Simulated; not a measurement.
# P2O3, r2SCAN: a self-consistent calculation at fixed positions

Program: an electronic-structure code (development build), plane waves with its own PAW datasets. The cell is a known structure type with other elements put in, at an estimated volume. It was generated, and needn't be a real material.

## Input

Lengths are in Å, energies in eV and positions fractional. Keys for the starting density, mixing and convergence are left out.

```yaml
crystal:
  lattice:
    - [3.448036, 0.0, 0.0]
    - [-1.724018, 2.986089, 0.0]
    - [0.0, 0.0, 5.396536]
  atoms:
    - { symbol: P, position: [0.3333, 0.6667, 0.25] }
    - { symbol: P, position: [0.6667, 0.3333, 0.75] }
    - { symbol: O, position: [0.25, 0.25, 0.0] }
    - { symbol: O, position: [0.75, 0.0, 0.0] }
    - { symbol: O, position: [0.0, 0.75, 0.0] }
kpoints:
  mp_grid: { grid: [6, 6, 4], shift: [0.0, 0.0, 0.5] }
magnetization:
  spin_polarized: false
scf:
  occupations: { method: cold, width: 0.0115 }
  lower_state_search: "off"
hamiltonian:
  pseudopotentials: { kind: paw }
  xc: r2scan
basis:
  ecutwfc: 500
```

## Result

- Free energy: -3204.8859 eV per cell, -640.9772 eV per atom (its zero depends on the PAW datasets)
- Energy extrapolated to zero smearing: -3204.8858 eV per cell
- Valence electrons: 28
- k-points at the start of the run: 42
- Spin: not polarised

Electrons near each atom are the smooth valence density's integral over a sphere (radii in Å: P 1.39, O 0.95). The spheres may overlap, only waves up to 11 Å⁻¹ are summed, and the values aren't ionic charges.

| Atom | Electrons |
|---|---|
| P 1 | 4.93 |
| P 2 | 4.93 |
| O 3 | 6.01 |
| O 4 | 6.01 |
| O 5 | 6.01 |

Long-wave Fourier components of the smooth valence density, as the integral over the cell of the density times exp(-iG·r), in electrons:

| h k l | d, Å | Re | Im |
|---|---|---|---|
| 0 0 1 | 5.396 | 16.0 | 0.00 |
| 1 0 0 | 2.986 | 2.55 | 0.00 |
| 0 1 0 | 2.986 | 2.55 | 0.00 |
| 1 -1 0 | 2.986 | 2.55 | 0.00 |
| 0 0 2 | 2.698 | 9.57 | 0.00 |
| 1 0 1 | 2.613 | 1.85 | 0.00 |
| 1 0 -1 | 2.613 | 5.76 | 0.00 |
| 0 1 1 | 2.613 | 5.76 | 0.00 |
| 0 1 -1 | 2.613 | 1.85 | 0.00 |
| 1 -1 1 | 2.613 | 5.76 | 0.00 |
| 1 -1 -1 | 2.613 | 1.85 | 0.00 |
| 1 0 2 | 2.002 | 3.29 | 0.00 |
| 1 0 -2 | 2.002 | 3.09 | 0.00 |
| 0 1 2 | 2.002 | 3.09 | 0.00 |

This state isn't known to be the ground state.
